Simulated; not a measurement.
# Cd4Hg8, r2SCAN: a self-consistent calculation at fixed positions

Program: an electronic-structure code (development build), plane waves with its own PAW datasets. The cell is a known structure type with other elements put in, then strained and with its atoms displaced. It was generated, and needn't be a real material.

## Input

Lengths are in Å, energies in eV and positions fractional. Keys for the starting density, mixing and convergence are left out.

```yaml
crystal:
  lattice:
    - [8.249533, -0.067879, -0.0644]
    - [-0.040551, 4.768411, 0.032303]
    - [-0.067054, 0.056301, 8.397729]
  atoms:
    - { symbol: Cd, position: [0.851544, 0.732622, 0.406267] }
    - { symbol: Cd, position: [0.653984, 0.247333, 0.921736] }
    - { symbol: Cd, position: [0.344027, 0.764461, 0.089244] }
    - { symbol: Cd, position: [0.162551, 0.24768, 0.590664] }
    - { symbol: Hg, position: [0.492408, 0.767598, 0.678947] }
    - { symbol: Hg, position: [0.007479, 0.224822, 0.174925] }
    - { symbol: Hg, position: [0.005514, 0.754194, 0.811933] }
    - { symbol: Hg, position: [0.499726, 0.255338, 0.332728] }
    - { symbol: Hg, position: [0.686893, 0.750135, 0.109968] }
    - { symbol: Hg, position: [0.80514, 0.244346, 0.597585] }
    - { symbol: Hg, position: [0.180741, 0.751851, 0.413322] }
    - { symbol: Hg, position: [0.306602, 0.23181, 0.901544] }
kpoints:
  mp_grid: { grid: [3, 4, 2], shift: [0.5, 0.5, 0.5] }
magnetization:
  spin_polarized: false
scf:
  occupations: { method: methfessel_paxton, width: 0.176 }
  lower_state_search: "off"
hamiltonian:
  pseudopotentials: { kind: paw }
  xc: r2scan
basis:
  ecutwfc: 500
```

## Result

- Free energy: -143694.2869 eV per cell, -11974.5239 eV per atom (its zero depends on the PAW datasets)
- Energy extrapolated to zero smearing: -143694.2853 eV per cell
- Valence electrons: 240
- k-points at the start of the run: 12
- Spin: not polarised

Electrons near each atom are the smooth valence density's integral over a sphere (radii in Å: Cd 1.40, Hg 1.40). The spheres may overlap, only waves up to 11 Å⁻¹ are summed, and the values aren't ionic charges.

| Atom | Electrons |
|---|---|
| Cd 1 | 18.73 |
| Cd 2 | 18.68 |
| Cd 3 | 18.69 |
| Cd 4 | 18.71 |
| Hg 5 | 18.50 |
| Hg 6 | 18.50 |
| Hg 7 | 18.50 |
| Hg 8 | 18.50 |
| Hg 9 | 18.61 |
| Hg 10 | 18.58 |
| Hg 11 | 18.63 |
| Hg 12 | 18.62 |

Long-wave Fourier components of the smooth valence density, as the integral over the cell of the density times exp(-iG·r), in electrons:

| h k l | d, Å | Re | Im |
|---|---|---|---|
| 0 0 1 | 8.396 | -2.38 | -0.15 |
| 1 0 0 | 8.248 | 0.37 | -3.15 |
| 1 0 -1 | 5.930 | -28.4 | 0.22 |
| 1 0 1 | 5.838 | -20.3 | 0.28 |
| 0 1 0 | 4.768 | 7.13 | 0.06 |
| 0 0 2 | 4.198 | 11.3 | -2.65 |
| 0 1 1 | 4.170 | 18.2 | 0.30 |
| 1 -1 0 | 4.158 | -0.99 | -6.35 |
| 2 0 0 | 4.124 | -6.29 | -2.93 |
| 0 1 -1 | 4.122 | -9.48 | -3.43 |
| 1 1 0 | 4.098 | -0.18 | -1.81 |
| 1 0 -2 | 3.765 | -7.43 | -1.87 |
| 1 -1 -1 | 3.755 | 2.98 | 8.04 |
| 2 0 -1 | 3.725 | -6.08 | 0.00 |

This state isn't known to be the ground state.
